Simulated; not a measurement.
# Os6Se8, a composed functional: a self-consistent calculation at fixed positions

Program: an electronic-structure code (development build), plane waves with its own PAW datasets. The cell is a known structure type with other elements put in, at an estimated volume. It was generated, and needn't be a real material.

## Input

Lengths are in Å, energies in eV and positions fractional. Keys for the starting density, mixing and convergence are left out.

```yaml
crystal:
  lattice:
    - [-4.07271932, 4.07271932, 4.07271932]
    - [4.07271932, -4.07271932, 4.07271932]
    - [4.07271932, 4.07271932, -4.07271932]
  atoms:
    - { symbol: Os, position: [0.25, 0.625, 0.375] }
    - { symbol: Os, position: [0.375, 0.25, 0.625] }
    - { symbol: Os, position: [0.75, 0.875, 0.125] }
    - { symbol: Os, position: [0.125, 0.75, 0.875] }
    - { symbol: Os, position: [0.625, 0.375, 0.25] }
    - { symbol: Os, position: [0.875, 0.125, 0.75] }
    - { symbol: Se, position: [0.166, 0.166, 0.166] }
    - { symbol: Se, position: [0.834, 0.5, 0.0] }
    - { symbol: Se, position: [0.5, 0.0, 0.334] }
    - { symbol: Se, position: [0.0, 0.834, 0.5] }
    - { symbol: Se, position: [0.334, 0.5, 0.0] }
    - { symbol: Se, position: [0.666, 0.666, 0.666] }
    - { symbol: Se, position: [0.0, 0.334, 0.5] }
    - { symbol: Se, position: [0.5, 0.0, 0.834] }
kpoints:
  mp_grid: { grid: [3, 3, 3], shift: [0.0, 0.0, 0.0] }
magnetization:
  spin_polarized: false
scf:
  occupations: { method: fermi_dirac, width: 0.0554 }
  lower_state_search: "off"
hamiltonian:
  pseudopotentials: { kind: paw }
  xc:
    exchange: { pbe: { weight: 1.0, kappa: 0.574, mu: 0.1203 } }
    correlation: pbe
basis:
  ecutwfc: 420
```

## Result

- Free energy: -110666.1289 eV per cell, -7904.7235 eV per atom (its zero depends on the PAW datasets)
- Energy extrapolated to zero smearing: -110666.0063 eV per cell
- Valence electrons: 224
- k-points at the start of the run: 4
- Spin: not polarised

Electrons near each atom are the smooth valence density's integral over a sphere (radii in Å: Os 1.40, Se 1.40). The spheres may overlap, only waves up to 11 Å⁻¹ are summed, and the values aren't ionic charges.

| Atom | Electrons |
|---|---|
| Os 1 | 14.43 |
| Os 2 | 14.43 |
| Os 3 | 14.43 |
| Os 4 | 14.43 |
| Os 5 | 14.43 |
| Os 6 | 14.43 |
| Se 7 | 14.88 |
| Se 8 | 14.88 |
| Se 9 | 14.88 |
| Se 10 | 14.88 |
| Se 11 | 14.88 |
| Se 12 | 14.88 |
| Se 13 | 14.88 |
| Se 14 | 14.88 |

Long-wave Fourier components of the smooth valence density, as its integral over the cell times exp(-iG·r), in electrons:

| h k l | d, Å | Re | Im |
|---|---|---|---|
| 0 1 1 | 3.325 | -14.2 | 8.18 |
| 0 1 -2 | 3.325 | -14.2 | 8.18 |
| 1 0 1 | 3.325 | -14.2 | 8.18 |
| 1 0 -2 | 3.325 | 14.2 | -8.18 |
| 1 -2 0 | 3.325 | -14.2 | 8.18 |
| 1 -2 1 | 3.325 | 14.2 | -8.18 |
| 2 -1 0 | 3.325 | 14.2 | 8.18 |
| 2 -1 -1 | 3.325 | 14.2 | 8.18 |
| 0 2 -1 | 3.325 | 14.2 | 8.18 |
| 1 1 0 | 3.325 | -14.2 | 8.18 |
| 1 1 -2 | 3.325 | 14.2 | -8.18 |
| 2 0 -1 | 3.325 | -14.2 | -8.18 |
| 0 0 2 | 2.880 | 3.96 | 0.00 |
| 0 2 0 | 2.880 | 3.96 | 0.00 |

This state isn't known to be the ground state.
